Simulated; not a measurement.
# F6NaMnCs2, r2SCAN: a self-consistent calculation at fixed positions

Program: an electronic-structure code (development build), plane waves with its own PAW datasets. The cell is strained, with displaced atoms. It was generated, and needn't be a real material.

## Input

Lengths are in Å, energies in eV and positions fractional. Keys for the starting density, mixing and convergence are left out.

```yaml
crystal:
  lattice:
    - [0.052797, 4.43532, 4.135944]
    - [4.285197, 0.046635, 4.142106]
    - [4.431939, 4.588224, -0.100107]
  atoms:
    - { symbol: F, position: [0.811473, 0.246493, 0.179397] }
    - { symbol: F, position: [0.249566, 0.764858, 0.230696] }
    - { symbol: F, position: [0.213635, 0.775003, 0.766096] }
    - { symbol: F, position: [0.770336, 0.21442, 0.790796] }
    - { symbol: F, position: [0.242274, 0.177124, 0.800968] }
    - { symbol: F, position: [0.761439, 0.794308, 0.220967] }
    - { symbol: Na, position: [0.46478, 0.512848, 0.497791] }
    - { symbol: Mn, position: [0.96983, 0.974028, 0.000193] }
    - { symbol: Cs, position: [0.215067, 0.24447, 0.32262] }
    - { symbol: Cs, position: [0.785336, 0.716401, 0.752814] }
kpoints:
  mp_grid: { grid: [4, 4, 4], shift: [0.5, 0.0, 0.0] }
magnetization:
  spin_polarized: false
scf:
  occupations: { method: fermi_dirac }
  lower_state_search: "off"
hamiltonian:
  pseudopotentials: { kind: paw }
  xc: r2scan
basis:
  ecutwfc: 500
```

## Result

- Free energy: -21631.5016 eV per cell, -2163.1502 eV per atom (its zero depends on the PAW datasets)
- Energy extrapolated to zero smearing: -21631.3358 eV per cell
- Valence electrons: 84
- k-points at the start of the run: 32
- Spin: not polarised

Electrons near each atom are the smooth valence density's integral over a sphere (radii in Å: F 0.96, Na 1.40, Mn 1.40, Cs 1.40). The spheres may overlap, only waves up to 11 Å⁻¹ are summed, and the values aren't ionic charges.

| Atom | Electrons |
|---|---|
| F 1 | 6.72 |
| F 2 | 6.71 |
| F 3 | 6.76 |
| F 4 | 6.76 |
| F 5 | 6.72 |
| F 6 | 6.85 |
| Na 7 | 8.32 |
| Mn 8 | 15.89 |
| Cs 9 | 6.72 |
| Cs 10 | 6.73 |

Long-wave Fourier components of the smooth valence density, as its integral over the cell times exp(-iG·r), in electrons:

| h k l | d, Å | Re | Im |
|---|---|---|---|
| 0 0 1 | 5.153 | 11.6 | 0.70 |
| 1 1 1 | 4.994 | 9.43 | 2.73 |
| 0 1 0 | 4.930 | 11.6 | 2.95 |
| 1 0 0 | 4.924 | 12.9 | 0.12 |
| 1 0 1 | 4.484 | 21.8 | 8.32 |
| 0 1 1 | 4.328 | 23.1 | 1.55 |
| 1 1 0 | 4.187 | 22.1 | 1.30 |
| 1 1 2 | 3.186 | 12.4 | 1.26 |
| 0 1 -1 | 3.097 | 14.1 | -2.24 |
| 1 -1 0 | 3.047 | 11.9 | 2.00 |
| 1 0 -1 | 3.042 | 13.5 | 6.40 |
| 2 1 1 | 3.025 | 10.1 | 7.94 |
| 1 2 1 | 2.978 | 12.0 | 5.06 |
| 1 0 2 | 2.736 | 6.63 | 0.66 |

This state isn't known to be the ground state.
